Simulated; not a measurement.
# H16Na4Ga4, r2SCAN: a self-consistent calculation at fixed positions

Program: an electronic-structure code (development build), plane waves with its own PAW datasets. The cell is strained, with displaced atoms. It was generated, and needn't be a real material.

## Input

Lengths are in Å, energies in eV and positions fractional. Keys for the starting density, mixing and convergence are left out.

```yaml
crystal:
  lattice:
    - [6.795322, 6.032068, -0.106314]
    - [3.590733, -3.226043, -0.076231]
    - [0.129788, -0.025176, -7.392255]
  atoms:
    - { symbol: H, position: [0.118399, 0.178805, 0.759543] }
    - { symbol: H, position: [0.580728, 0.226966, 0.734195] }
    - { symbol: H, position: [0.411775, 0.794496, 0.251734] }
    - { symbol: H, position: [0.886081, 0.806945, 0.23012] }
    - { symbol: H, position: [0.098812, 0.19472, 0.245682] }
    - { symbol: H, position: [0.589569, 0.189155, 0.266458] }
    - { symbol: H, position: [0.413303, 0.847224, 0.72617] }
    - { symbol: H, position: [0.908029, 0.839906, 0.751869] }
    - { symbol: H, position: [0.352919, 0.326056, 0.578211] }
    - { symbol: H, position: [0.870145, 0.249676, 0.57341] }
    - { symbol: H, position: [0.14041, 0.708741, 0.08823] }
    - { symbol: H, position: [0.637288, 0.660632, 0.060466] }
    - { symbol: H, position: [0.135889, 0.696413, 0.430147] }
    - { symbol: H, position: [0.656247, 0.709748, 0.453158] }
    - { symbol: H, position: [0.355954, 0.343034, 0.941624] }
    - { symbol: H, position: [0.833507, 0.335271, 0.902608] }
    - { symbol: Na, position: [0.151869, 0.624372, 0.752648] }
    - { symbol: Na, position: [0.678796, 0.659233, 0.729812] }
    - { symbol: Na, position: [0.334102, 0.361563, 0.258861] }
    - { symbol: Na, position: [0.828624, 0.348203, 0.243706] }
    - { symbol: Ga, position: [0.409212, 0.18884, 0.761957] }
    - { symbol: Ga, position: [0.914988, 0.171886, 0.753041] }
    - { symbol: Ga, position: [0.082972, 0.776902, 0.232284] }
    - { symbol: Ga, position: [0.586781, 0.839222, 0.227934] }
kpoints:
  mp_grid: { grid: [2, 4, 3], shift: [0.0, 0.0, 0.0] }
magnetization:
  spin_polarized: false
scf:
  occupations: { method: fermi_dirac, width: 0.0382 }
  lower_state_search: "off"
hamiltonian:
  pseudopotentials: { kind: paw }
  xc: r2scan
basis:
  ecutwfc: 500
```

## Result

- Free energy: -21370.6574 eV per cell, -890.4441 eV per atom (its zero depends on the PAW datasets)
- Energy extrapolated to zero smearing: -21370.6574 eV per cell
- Valence electrons: 104
- k-points at the start of the run: 14
- Spin: not polarised

Electrons near each atom are the smooth valence density's integral over a sphere (radii in Å: H 0.66, Na 1.40, Ga 1.40). The spheres may overlap, only waves up to 11 Å⁻¹ are summed, and the values aren't ionic charges.

| Atom | Electrons |
|---|---|
| H 1 | 0.63 |
| H 2 | 0.69 |
| H 3 | 0.68 |
| H 4 | 0.64 |
| H 5 | 0.60 |
| H 6 | 0.65 |
| H 7 | 0.65 |
| H 8 | 0.69 |
| H 9 | 0.70 |
| H 10 | 0.77 |
| H 11 | 0.94 |
| H 12 | 0.69 |
| H 13 | 0.69 |
| H 14 | 0.63 |
| H 15 | 0.69 |
| H 16 | 0.72 |
| Na 17 | 8.21 |
| Na 18 | 8.21 |
| Na 19 | 8.20 |
| Na 20 | 8.18 |
| Ga 21 | 12.52 |
| Ga 22 | 12.64 |
| Ga 23 | 12.60 |
| Ga 24 | 12.27 |

Long-wave Fourier components of the smooth valence density, as the integral over the cell of the density times exp(-iG·r), in electrons:

| h k l | d, Å | Re | Im |
|---|---|---|---|
| 1 0 0 | 9.027 | 1.12 | 0.71 |
| 0 0 1 | 7.388 | 2.73 | 0.37 |
| 1 0 1 | 5.772 | 0.16 | 0.72 |
| 1 0 -1 | 5.665 | 0.31 | -1.87 |
| 0 1 0 | 4.795 | -1.79 | -0.18 |
| 2 0 0 | 4.514 | 5.88 | 0.17 |
| 1 1 0 | 4.446 | -3.91 | 5.56 |
| 0 1 1 | 4.076 | 19.0 | 2.49 |
| 1 -1 0 | 4.051 | -1.42 | 1.44 |
| 0 1 -1 | 3.970 | -16.4 | -0.62 |
| 2 0 1 | 3.885 | -11.9 | -0.86 |
| 1 1 1 | 3.872 | 2.03 | 0.48 |
| 2 0 -1 | 3.819 | 15.7 | -0.85 |
| 1 1 -1 | 3.750 | -2.18 | 0.82 |

This state isn't known to be the ground state.
